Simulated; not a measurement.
# F3KAu, a composed functional: a self-consistent calculation at fixed positions

Program: an electronic-structure code (development build), plane waves with its own PAW datasets. The cell is a crystal's, with a point defect. It was generated, and needn't be a real material.

## Input

Lengths are in Å, energies in eV and positions fractional. Keys for the starting density, mixing and convergence are left out.

```yaml
crystal:
  lattice:
    - [4.298435, -0.003906, 0.016244]
    - [-0.003906, 4.319071, -0.007723]
    - [0.016244, -0.007723, 4.271448]
  atoms:
    - { symbol: F, position: [0.50312, 0.011315, 0.999403] }
    - { symbol: F, position: [0.985479, 0.49285, 0.994862] }
    - { symbol: F, position: [0.987546, 0.979791, 0.493757] }
    - { symbol: K, position: [0.497395, 0.497281, 0.507588] }
    - { symbol: Au, position: [0.983074, 0.024365, 0.013384] }
kpoints:
  mp_grid: { grid: [4, 4, 4], shift: [0.0, 0.0, 0.0] }
magnetization:
  spin_polarized: false
scf:
  occupations: { method: tetrahedron }
  lower_state_search: "off"
hamiltonian:
  pseudopotentials: { kind: paw }
  xc: { exchange: r2scan, correlation: pbe }
basis:
  ecutwfc: 500
```

## Result

- Free energy: -17133.2189 eV per cell, -3426.6438 eV per atom (its zero depends on the PAW datasets)
- Valence electrons: 49
- k-points at the start of the run: 36
- Spin: not polarised

Electrons near each atom are the smooth valence density's integral over a sphere (radii in Å: F 0.96, K 1.40, Au 1.40). The spheres may overlap, only waves up to 11 Å⁻¹ are summed, and the values aren't ionic charges.

| Atom | Electrons |
|---|---|
| F 1 | 6.74 |
| F 2 | 6.75 |
| F 3 | 6.75 |
| K 4 | 7.80 |
| Au 5 | 17.91 |

Long-wave Fourier components of the smooth valence density, as its integral over the cell times exp(-iG·r), in electrons:

| h k l | d, Å | Re | Im |
|---|---|---|---|
| 0 1 0 | 4.319 | 14.3 | -2.27 |
| 1 0 0 | 4.298 | 14.4 | 2.63 |
| 0 0 1 | 4.271 | 14.4 | -0.93 |
| 1 -1 0 | 3.049 | 11.0 | 2.20 |
| 1 1 0 | 3.044 | 11.3 | 0.50 |
| 0 1 -1 | 3.042 | 11.4 | -1.46 |
| 1 0 1 | 3.041 | 11.4 | 0.22 |
| 0 1 1 | 3.032 | 11.1 | -4.63 |
| 1 0 -1 | 3.018 | 11.1 | 2.77 |
| 1 -1 1 | 2.491 | -9.18 | 1.29 |
| 1 1 1 | 2.482 | -8.90 | -2.78 |
| 1 1 -1 | 2.476 | -8.90 | -0.83 |
| 1 -1 -1 | 2.473 | -9.56 | 3.17 |
| 0 2 0 | 2.159 | 23.9 | -1.50 |

This state isn't known to be the ground state.
